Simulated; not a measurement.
# Sn2Tb2Zn2, PBE: a self-consistent calculation at fixed positions

Program: an electronic-structure code (development build), plane waves with its own PAW datasets. The cell is a known structure type with other elements put in, at an estimated volume. It was generated, and needn't be a real material.

## Input

Lengths are in Å, energies in eV and positions fractional. Keys for the starting density, mixing and convergence are left out.

```yaml
crystal:
  lattice:
    - [2.265467, 3.9239, 0.0]
    - [-2.265467, 3.9239, 0.0]
    - [0.0, 0.0, 9.490951]
  atoms:
    - { symbol: Sn, position: [0.3333, 0.3334, 0.25] }
    - { symbol: Sn, position: [0.6666, 0.6667, 0.75] }
    - { symbol: Tb, position: [0.0, 0.0, 0.0] }
    - { symbol: Tb, position: [0.0, 0.0, 0.5] }
    - { symbol: Zn, position: [0.3333, 0.3334, 0.75] }
    - { symbol: Zn, position: [0.6666, 0.6667, 0.25] }
kpoints:
  mp_grid: { grid: [5, 5, 2], shift: [0.0, 0.0, 0.5] }
magnetization:
  spin_polarized: false
scf:
  occupations: { method: fermi_dirac, width: 0.0325 }
  lower_state_search: "off"
hamiltonian:
  pseudopotentials: { kind: paw }
  xc: pbe
basis:
  ecutwfc: 420
```

## Result

- Free energy: -38565.6792 eV per cell, -6427.6132 eV per atom (its zero depends on the PAW datasets)
- Energy extrapolated to zero smearing: -38565.5942 eV per cell
- Valence electrons: 90
- k-points at the start of the run: 9
- Spin: not polarised

Electrons near each atom are the smooth valence density's integral over a sphere (radii in Å: Sn 1.40, Tb 1.40, Zn 1.40). The spheres may overlap, only waves up to 11 Å⁻¹ are summed, and the values aren't ionic charges.

| Atom | Electrons |
|---|---|
| Sn 1 | 12.41 |
| Sn 2 | 12.41 |
| Tb 3 | 16.72 |
| Tb 4 | 16.72 |
| Zn 5 | 11.30 |
| Zn 6 | 11.30 |

Long-wave Fourier components of the smooth valence density, as its integral over the cell times exp(-iG·r), in electrons:

| h k l | d, Å | Re | Im |
|---|---|---|---|
| 0 0 2 | 4.745 | -12.3 | 0.00 |
| 0 1 0 | 3.924 | 7.94 | 0.01 |
| 1 0 0 | 3.924 | 7.94 | -0.01 |
| 1 1 0 | 3.924 | 7.95 | 0.00 |
| 0 1 1 | 3.626 | -0.37 | 0.00 |
| 0 1 -1 | 3.626 | 0.37 | 0.00 |
| 1 0 1 | 3.626 | -0.37 | 0.00 |
| 1 0 -1 | 3.626 | 0.37 | 0.00 |
| 1 1 1 | 3.626 | 0.37 | 0.00 |
| 1 1 -1 | 3.626 | -0.37 | 0.00 |
| 0 1 2 | 3.024 | 40.1 | -0.01 |
| 0 1 -2 | 3.024 | 40.1 | -0.01 |
| 1 0 2 | 3.024 | 40.1 | 0.01 |
| 1 0 -2 | 3.024 | 40.1 | 0.01 |

A later search on this cell and these settings reached a state 4.6 meV per atom lower, so the state above isn't the ground state.
